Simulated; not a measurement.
# Pr8O12, r2SCAN: a self-consistent calculation at fixed positions

Program: an electronic-structure code (development build), plane waves with its own PAW datasets. The cell is strained, with displaced atoms. It was generated, and needn't be a real material.

## Input

Lengths are in Å, energies in eV and positions fractional. Keys for the starting density, mixing and convergence are left out.

```yaml
crystal:
  lattice:
    - [7.730265, -0.006581, -0.008445]
    - [-3.870831, 6.678598, -0.000378]
    - [-0.006581, -0.004139, 6.026207]
  atoms:
    - { symbol: Pr, position: [0.165397, 0.331324, 0.244675] }
    - { symbol: Pr, position: [0.1588, 0.826875, 0.254934] }
    - { symbol: Pr, position: [0.670974, 0.329651, 0.249428] }
    - { symbol: Pr, position: [0.669809, 0.833802, 0.245435] }
    - { symbol: Pr, position: [0.334592, 0.166465, 0.753142] }
    - { symbol: Pr, position: [0.330156, 0.660835, 0.741768] }
    - { symbol: Pr, position: [0.829396, 0.164117, 0.745673] }
    - { symbol: Pr, position: [0.830409, 0.665256, 0.747122] }
    - { symbol: O, position: [0.126048, 0.124912, 0.002296] }
    - { symbol: O, position: [0.124538, 0.624108, 0.000414] }
    - { symbol: O, position: [0.624863, 0.125919, 0.003041] }
    - { symbol: O, position: [0.627529, 0.62646, 0.00266] }
    - { symbol: O, position: [0.380944, 0.992479, 0.99126] }
    - { symbol: O, position: [0.375972, 0.501953, 0.991716] }
    - { symbol: O, position: [0.87878, 0.0017, 0.99825] }
    - { symbol: O, position: [0.880258, 0.495855, 0.004373] }
    - { symbol: O, position: [0.007717, 0.372853, 0.999803] }
    - { symbol: O, position: [0.001433, 0.880302, 0.001163] }
    - { symbol: O, position: [0.497716, 0.370841, 0.004495] }
    - { symbol: O, position: [0.502365, 0.878517, 0.993569] }
kpoints:
  mp_grid: { grid: [3, 3, 3], shift: [0.5, 0.5, 0.5] }
magnetization:
  spin_polarized: false
scf:
  occupations: { method: fermi_dirac }
  lower_state_search: standard
hamiltonian:
  pseudopotentials: { kind: paw }
  xc: r2scan
basis:
  ecutwfc: 500
```

## Result

- Free energy: -62383.0238 eV per cell, -3119.1512 eV per atom (its zero depends on the PAW datasets)
- Energy extrapolated to zero smearing: -62382.1867 eV per cell
- Valence electrons: 176
- k-points at the start of the run: 14
- Spin: not polarised

Electrons near each atom are the smooth valence density's integral over a sphere (radii in Å: Pr 1.40, O 0.95). The spheres may overlap, only waves up to 11 Å⁻¹ are summed, and the values aren't ionic charges.

| Atom | Electrons |
|---|---|
| Pr 1 | 10.90 |
| Pr 2 | 10.75 |
| Pr 3 | 10.87 |
| Pr 4 | 10.84 |
| Pr 5 | 10.83 |
| Pr 6 | 10.79 |
| Pr 7 | 10.77 |
| Pr 8 | 10.74 |
| O 9 | 5.87 |
| O 10 | 5.83 |
| O 11 | 5.88 |
| O 12 | 5.83 |
| O 13 | 5.84 |
| O 14 | 5.82 |
| O 15 | 5.85 |
| O 16 | 5.82 |
| O 17 | 5.85 |
| O 18 | 5.84 |
| O 19 | 5.83 |
| O 20 | 5.85 |

Long-wave Fourier components of the smooth valence density, as the integral over the cell of the density times exp(-iG·r), in electrons:

| h k l | d, Å | Re | Im |
|---|---|---|---|
| 1 -1 0 | 6.695 | -0.32 | 0.90 |
| 1 0 0 | 6.685 | 0.76 | 0.42 |
| 0 1 0 | 6.675 | 0.04 | -0.43 |
| 0 0 1 | 6.026 | 66.4 | 0.22 |
| 1 0 -1 | 4.482 | -0.97 | 1.33 |
| 1 -1 -1 | 4.482 | 0.91 | 0.75 |
| 1 -1 1 | 4.476 | 0.18 | 0.74 |
| 0 1 -1 | 4.476 | 0.55 | -1.25 |
| 1 0 1 | 4.470 | 0.77 | -1.68 |
| 0 1 1 | 4.470 | 0.19 | -0.82 |
| 2 -1 0 | 3.865 | 0.76 | -0.17 |
| 1 -2 0 | 3.860 | -0.04 | -0.72 |
| 1 1 0 | 3.854 | -0.23 | 1.33 |
| 2 -2 0 | 3.347 | -5.76 | 0.30 |

This state isn't known to be the ground state. Spin polarisation was switched off, and a magnetic state may lie much lower.
